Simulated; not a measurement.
# YGd, PBE: a self-consistent calculation at fixed positions

Program: an electronic-structure code (development build), plane waves with its own PAW datasets. The system is an isolated atom, molecule or cluster in a periodic box.

## Input

Lengths are in Å, energies in eV and positions fractional. Keys for the starting density, mixing and convergence are left out.

```yaml
crystal:
  lattice:
    - [8.053808, 0.0, 0.0]
    - [0.0, 12.12366, 0.0]
    - [0.0, 0.0, 9.635083]
  atoms:
    - { symbol: "Y", position: [0.525059523, 0.685135234, 0.611984266], spin: 1.0 }
    - { symbol: Gd, position: [0.474940477, 0.314864766, 0.388015734], spin: 6.0 }
kpoints:
  mp_grid: { grid: [1, 1, 1], shift: [0.0, 0.0, 0.0] }
magnetization:
  spin_polarized: true
scf:
  occupations: { method: fermi_dirac }
hamiltonian:
  pseudopotentials: { kind: paw }
  xc: pbe
basis:
  ecutwfc: 420
```

## Result

- Free energy: -13173.8115 eV per cell, -6586.9057 eV per atom (its zero depends on the PAW datasets)
- Energy extrapolated to zero smearing: -13173.6237 eV per cell
- Valence electrons: 29
- k-points at the start of the run: 1
- Spin: collinear
- Total spin moment of the cell: about 7.8 μB

Electrons near each atom are the smooth valence density's integral over a sphere (radii in Å: Y 1.40, Gd 1.40). The spheres may overlap, only waves up to 11 Å⁻¹ are summed, and the values aren't ionic charges. The spin moments are the program's own, from other spheres that don't overlap.

| Atom | Electrons | Spin moment, μB |
|---|---|---|
| Y 1 | 8.69 | 0.93 |
| Gd 2 | 15.59 | 6.74 |

Long-wave Fourier components of the smooth valence density, as its integral over the cell times exp(-iG·r), in electrons:

| h k l | d, Å | Re | Im |
|---|---|---|---|
| 0 1 0 | 12.124 | -10.9 | -6.23 |
| 0 0 1 | 9.635 | -20.3 | -4.35 |
| 1 0 0 | 8.054 | -25.3 | -1.04 |
| 0 1 1 | 7.543 | -7.29 | 6.30 |
| 0 1 -1 | 7.543 | 22.7 | 2.94 |
| 1 1 0 | 6.708 | 6.13 | 6.32 |
| 1 -1 0 | 6.708 | 13.1 | -5.51 |
| 1 0 1 | 6.179 | 15.5 | 4.91 |
| 1 0 -1 | 6.179 | 20.3 | -3.36 |
| 0 2 0 | 6.062 | -16.2 | 4.68 |
| 1 1 1 | 5.505 | 9.87 | -5.71 |
| 1 1 -1 | 5.505 | -18.6 | -3.69 |
| 1 -1 1 | 5.505 | -21.8 | 1.90 |
| 1 -1 -1 | 5.505 | 3.04 | 6.30 |

This state isn't known to be the ground state.
